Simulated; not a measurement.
# La3Si6, revPBE with spin-orbit coupling: a self-consistent calculation at fixed positions

Program: an electronic-structure code (development build), plane waves with its own PAW datasets. The cell is a known structure type with other elements put in, at an estimated volume. It was generated, and needn't be a real material.

## Input

Lengths are in Å, energies in eV and positions fractional. Keys for the starting density, mixing and convergence are left out.

```yaml
crystal:
  lattice:
    - [2.669261, 4.623291, 0.0]
    - [-2.669261, 4.623291, 0.0]
    - [0.0, 0.0, 8.23713]
  atoms:
    - { symbol: La, position: [0.5, 0.5, 0.5] }
    - { symbol: La, position: [0.5, 0.0, 0.83333] }
    - { symbol: La, position: [0.0, 0.5, 0.16667] }
    - { symbol: Si, position: [0.167, 0.167, 0.5] }
    - { symbol: Si, position: [0.833, 0.334, 0.83333] }
    - { symbol: Si, position: [0.666, 0.167, 0.16667] }
    - { symbol: Si, position: [0.833, 0.833, 0.5] }
    - { symbol: Si, position: [0.167, 0.666, 0.83333] }
    - { symbol: Si, position: [0.334, 0.833, 0.16667] }
kpoints:
  mp_grid: { grid: [4, 4, 3], shift: [0.0, 0.0, 0.5] }
magnetization:
  noncollinear: true
  spin_orbit: true
scf:
  occupations: { method: fermi_dirac }
hamiltonian:
  pseudopotentials: { kind: paw_fr }
  xc: revpbe
basis:
  ecutwfc: 420
```

## Result

- Free energy: -22614.8883 eV per cell, -2512.7654 eV per atom (its zero depends on the PAW datasets)
- Energy extrapolated to zero smearing: -22614.7525 eV per cell
- Valence electrons: 57
- k-points at the start of the run: 8
- Spin: spinor wavefunctions, with every site's spin moment under 0.01 μB

Electrons near each atom are the smooth valence density's integral over a sphere (radii in Å: La 1.40, Si 1.40). The spheres may overlap, only waves up to 11 Å⁻¹ are summed, and the values aren't ionic charges.

| Atom | Electrons |
|---|---|
| La 1 | 8.33 |
| La 2 | 8.33 |
| La 3 | 8.33 |
| Si 4 | 3.04 |
| Si 5 | 3.04 |
| Si 6 | 3.04 |
| Si 7 | 3.04 |
| Si 8 | 3.04 |
| Si 9 | 3.04 |

Long-wave Fourier components of the smooth valence density, as its integral over the cell times exp(-iG·r), in electrons:

| h k l | d, Å | Re | Im |
|---|---|---|---|
| 0 1 0 | 4.623 | -4.56 | 0.00 |
| 1 0 0 | 4.623 | -4.56 | 0.00 |
| 1 1 0 | 4.623 | -4.56 | 0.00 |
| 0 1 1 | 4.032 | 4.05 | 7.02 |
| 0 1 -1 | 4.032 | 4.05 | -7.02 |
| 1 0 1 | 4.032 | 4.05 | -7.02 |
| 1 0 -1 | 4.032 | 4.05 | 7.02 |
| 1 1 1 | 4.032 | -8.11 | 0.00 |
| 1 1 -1 | 4.032 | -8.11 | 0.00 |
| 0 1 2 | 3.075 | -3.03 | 5.25 |
| 0 1 -2 | 3.075 | -3.03 | -5.25 |
| 1 0 2 | 3.075 | -3.03 | -5.25 |
| 1 0 -2 | 3.075 | -3.03 | 5.25 |
| 1 1 2 | 3.075 | 6.06 | 0.00 |

This state isn't known to be the ground state.
